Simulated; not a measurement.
# Ni3Se2BiO3Zr, a composed functional: a self-consistent calculation at fixed positions

Program: an electronic-structure code (development build), plane waves with its own PAW datasets. The cell is a stack of two films. It was generated, and needn't be a real material.

## Input

Lengths are in Å, energies in eV and positions fractional. Keys for the starting density, mixing and convergence are left out.

```yaml
crystal:
  lattice:
    - [4.270848, 0.007042, 0.00102]
    - [-0.011241, 4.266286, 0.005951]
    - [0.00221, 0.0129, 9.252912]
  atoms:
    - { symbol: Ni, position: [0.486189, 0.157707, 0.074739] }
    - { symbol: Ni, position: [0.182755, 0.625545, 0.433269] }
    - { symbol: Ni, position: [0.920634, 0.361655, 0.152415] }
    - { symbol: Se, position: [0.480341, 0.65947, 0.180306] }
    - { symbol: Se, position: [0.976677, 0.115622, 0.400316] }
    - { symbol: Bi, position: [0.405494, 0.858443, 0.83612] }
    - { symbol: O, position: [0.837434, 0.84097, 0.621455] }
    - { symbol: O, position: [0.398116, 0.373545, 0.614902] }
    - { symbol: O, position: [0.888951, 0.34769, 0.842236] }
    - { symbol: Zr, position: [0.843437, 0.331931, 0.613637] }
kpoints:
  mp_grid: { grid: [4, 4, 2], shift: [0.5, 0.5, 0.5] }
magnetization:
  spin_polarized: false
scf:
  occupations: { method: cold, width: 0.0124 }
  lower_state_search: "off"
hamiltonian:
  pseudopotentials: { kind: paw }
  xc: { exchange: r2scan, correlation: pbe }
basis:
  ecutwfc: 500
```

## Result

- Free energy: -46796.6812 eV per cell, -4679.6681 eV per atom (its zero depends on the PAW datasets)
- Energy extrapolated to zero smearing: -46796.6812 eV per cell
- Valence electrons: 131
- k-points at the start of the run: 16
- Spin: not polarised

Electrons near each atom are the smooth valence density's integral over a sphere (radii in Å: Ni 1.38, Se 1.40, Bi 1.40, O 0.95, Zr 1.40). The spheres may overlap, only waves up to 11 Å⁻¹ are summed, and the values aren't ionic charges.

| Atom | Electrons |
|---|---|
| Ni 1 | 17.82 |
| Ni 2 | 17.61 |
| Ni 3 | 17.56 |
| Se 4 | 15.21 |
| Se 5 | 15.50 |
| Bi 6 | 12.46 |
| O 7 | 5.69 |
| O 8 | 5.75 |
| O 9 | 5.52 |
| Zr 10 | 10.70 |

Long-wave Fourier components of the smooth valence density, as its integral over the cell times exp(-iG·r), in electrons:

| h k l | d, Å | Re | Im |
|---|---|---|---|
| 0 0 1 | 9.253 | -2.86 | -20.2 |
| 0 0 2 | 4.626 | 5.05 | -18.0 |
| 1 0 0 | 4.271 | 2.92 | -2.04 |
| 0 1 0 | 4.266 | -10.9 | -14.2 |
| 1 0 1 | 3.878 | -34.5 | 2.40 |
| 0 1 1 | 3.878 | 0.68 | -1.23 |
| 1 0 -1 | 3.877 | -26.9 | 11.1 |
| 0 1 -1 | 3.870 | 11.4 | -19.2 |
| 0 1 2 | 3.141 | -13.6 | 5.74 |
| 1 0 2 | 3.139 | 23.6 | 9.74 |
| 1 0 -2 | 3.137 | -15.8 | -26.8 |
| 0 1 -2 | 3.132 | 24.6 | -21.0 |
| 0 0 3 | 3.084 | -26.2 | -24.6 |
| 1 -1 0 | 3.020 | -29.2 | 19.2 |

This state isn't known to be the ground state.
